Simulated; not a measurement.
# PrSb, r2SCAN +U: a self-consistent calculation at fixed positions

Program: an electronic-structure code (development build), plane waves with its own PAW datasets. The cell is a known structure type with other elements put in, at an estimated volume. It was generated, and needn't be a real material.

## Input

Lengths are in Å, energies in eV and positions fractional. Keys for the starting density, mixing and convergence are left out.

```yaml
crystal:
  lattice:
    - [0.0, 3.245299, 3.245299]
    - [3.245299, 0.0, 3.245299]
    - [3.245299, 3.245299, 0.0]
  atoms:
    - { symbol: Pr, position: [0.0, 0.0, 0.0] }
    - { symbol: Sb, position: [0.5, 0.5, 0.5] }
kpoints:
  mp_grid: { grid: [5, 5, 5], shift: [0.0, 0.0, 0.0] }
magnetization:
  spin_polarized: false
scf:
  occupations: { method: fermi_dirac, width: 0.0827 }
hamiltonian:
  pseudopotentials: { kind: paw }
  xc: r2scan
  hubbard:
    projectors: all-electron-ortho-atomic
    sites: [{ species: Pr, l: f, u_eff: 3.01 }]
basis:
  ecutwfc: 500
```

## Result

- Free energy: -13448.4000 eV per cell, -6724.2000 eV per atom (its zero depends on the PAW datasets)
- Energy extrapolated to zero smearing: -13448.3957 eV per cell
- Valence electrons: 28
- k-points at the start of the run: 10
- Spin: not polarised

Electrons near each atom are the smooth valence density's integral over a sphere (radii in Å: Pr 1.40, Sb 1.40). The spheres may overlap, only waves up to 11 Å⁻¹ are summed, and the values aren't ionic charges.

| Atom | Electrons |
|---|---|
| Pr 1 | 10.28 |
| Sb 2 | 13.27 |

Eigenvalues of the Hubbard occupation matrices (for one spin):

- Pr 1 4f: 0.01 0.01 0.01 0.03 0.03 0.03 0.99

Long-wave Fourier components of the smooth valence density, as its integral over the cell times exp(-iG·r), in electrons:

| h k l | d, Å | Re | Im |
|---|---|---|---|
| 0 1 0 | 3.747 | -3.35 | 0.00 |
| 1 0 0 | 3.747 | -3.35 | 0.00 |
| 0 0 1 | 3.747 | -3.35 | 0.00 |
| 1 1 1 | 3.747 | -3.35 | 0.00 |
| 0 1 1 | 3.245 | 15.6 | 0.00 |
| 1 0 1 | 3.245 | 15.6 | 0.00 |
| 1 1 0 | 3.245 | 15.6 | 0.00 |
| 1 -1 0 | 2.295 | 10.3 | 0.00 |
| 0 1 -1 | 2.295 | 10.3 | 0.00 |
| 1 0 -1 | 2.295 | 10.3 | 0.00 |
| 1 2 1 | 2.295 | 10.3 | 0.00 |
| 2 1 1 | 2.295 | 10.3 | 0.00 |
| 1 1 2 | 2.295 | 10.3 | 0.00 |
| 0 1 2 | 1.957 | -3.31 | 0.00 |

This state isn't known to be the ground state.
